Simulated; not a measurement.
# Hg6Si2O7Sb, PBE: a self-consistent calculation at fixed positions

Program: an electronic-structure code (development build), plane waves with its own PAW datasets. The cell is a crystal's, with a point defect. It was generated, and needn't be a real material.

## Input

Lengths are in Å, energies in eV and positions fractional. Keys for the starting density, mixing and convergence are left out.

```yaml
crystal:
  lattice:
    - [6.058767, 4.002692, 0.097826]
    - [5.930358, -3.806099, -0.042556]
    - [2.236081, -0.064658, -5.702384]
  atoms:
    - { symbol: Hg, position: [0.117574, 0.111211, 0.940927] }
    - { symbol: Hg, position: [0.909599, 0.877622, 0.065785] }
    - { symbol: Hg, position: [0.340584, 0.877711, 0.407797] }
    - { symbol: Hg, position: [0.160123, 0.612152, 0.571242] }
    - { symbol: Hg, position: [0.659616, 0.145866, 0.55254] }
    - { symbol: Hg, position: [0.882084, 0.345698, 0.403181] }
    - { symbol: Si, position: [0.644387, 0.644448, 0.90957] }
    - { symbol: Si, position: [0.342504, 0.36924, 0.121516] }
    - { symbol: O, position: [0.294248, 0.335684, 0.887148] }
    - { symbol: O, position: [0.704358, 0.705169, 0.108708] }
    - { symbol: O, position: [0.479705, 0.125168, 0.241313] }
    - { symbol: O, position: [0.85611, 0.53311, 0.707068] }
    - { symbol: O, position: [0.503483, 0.849737, 0.757144] }
    - { symbol: O, position: [0.138727, 0.473065, 0.265345] }
    - { symbol: O, position: [0.52209, 0.482588, 0.015518] }
    - { symbol: Sb, position: [0.977545, 0.511665, 0.0053] }
kpoints:
  mp_grid: { grid: [3, 3, 3], shift: [0.5, 0.0, 0.5] }
magnetization:
  spin_polarized: false
scf:
  occupations: { method: fermi_dirac }
  lower_state_search: "off"
hamiltonian:
  pseudopotentials: { kind: paw }
  xc: pbe
basis:
  ecutwfc: 420
```

## Result

- Free energy: -94599.7184 eV per cell, -5912.4824 eV per atom (its zero depends on the PAW datasets)
- Energy extrapolated to zero smearing: -94599.6569 eV per cell
- Valence electrons: 185
- k-points at the start of the run: 14
- Spin: not polarised

Electrons near each atom are the smooth valence density's integral over a sphere (radii in Å: Hg 1.40, Si 1.40, O 0.95, Sb 1.40). The spheres may overlap, only waves up to 11 Å⁻¹ are summed, and the values aren't ionic charges.

| Atom | Electrons |
|---|---|
| Hg 1 | 18.69 |
| Hg 2 | 18.78 |
| Hg 3 | 18.59 |
| Hg 4 | 18.72 |
| Hg 5 | 18.62 |
| Hg 6 | 18.95 |
| Si 7 | 7.40 |
| Si 8 | 7.46 |
| O 9 | 5.81 |
| O 10 | 5.92 |
| O 11 | 5.74 |
| O 12 | 5.72 |
| O 13 | 5.76 |
| O 14 | 5.97 |
| O 15 | 5.96 |
| Sb 16 | 14.11 |

Long-wave Fourier components of the smooth valence density, as its integral over the cell times exp(-iG·r), in electrons:

| h k l | d, Å | Re | Im |
|---|---|---|---|
| 1 0 0 | 6.532 | 28.2 | -3.44 |
| 0 1 0 | 6.270 | -3.94 | -2.07 |
| 0 0 1 | 5.710 | 0.72 | -8.24 |
| 1 1 0 | 5.587 | -12.3 | -1.99 |
| 1 1 1 | 4.997 | -24.3 | -2.50 |
| 0 1 1 | 4.812 | 2.00 | 2.07 |
| 1 0 1 | 4.747 | 25.2 | -0.89 |
| 1 0 -1 | 3.958 | 16.9 | 3.57 |
| 1 -1 0 | 3.901 | -31.7 | 0.13 |
| 0 1 -1 | 3.806 | 1.35 | 8.28 |
| 2 1 1 | 3.455 | -9.29 | 2.18 |
| 1 1 -1 | 3.422 | -11.1 | -2.71 |
| 2 1 0 | 3.420 | -11.8 | -0.12 |
| 1 2 1 | 3.398 | 8.20 | 6.89 |

This state isn't known to be the ground state.
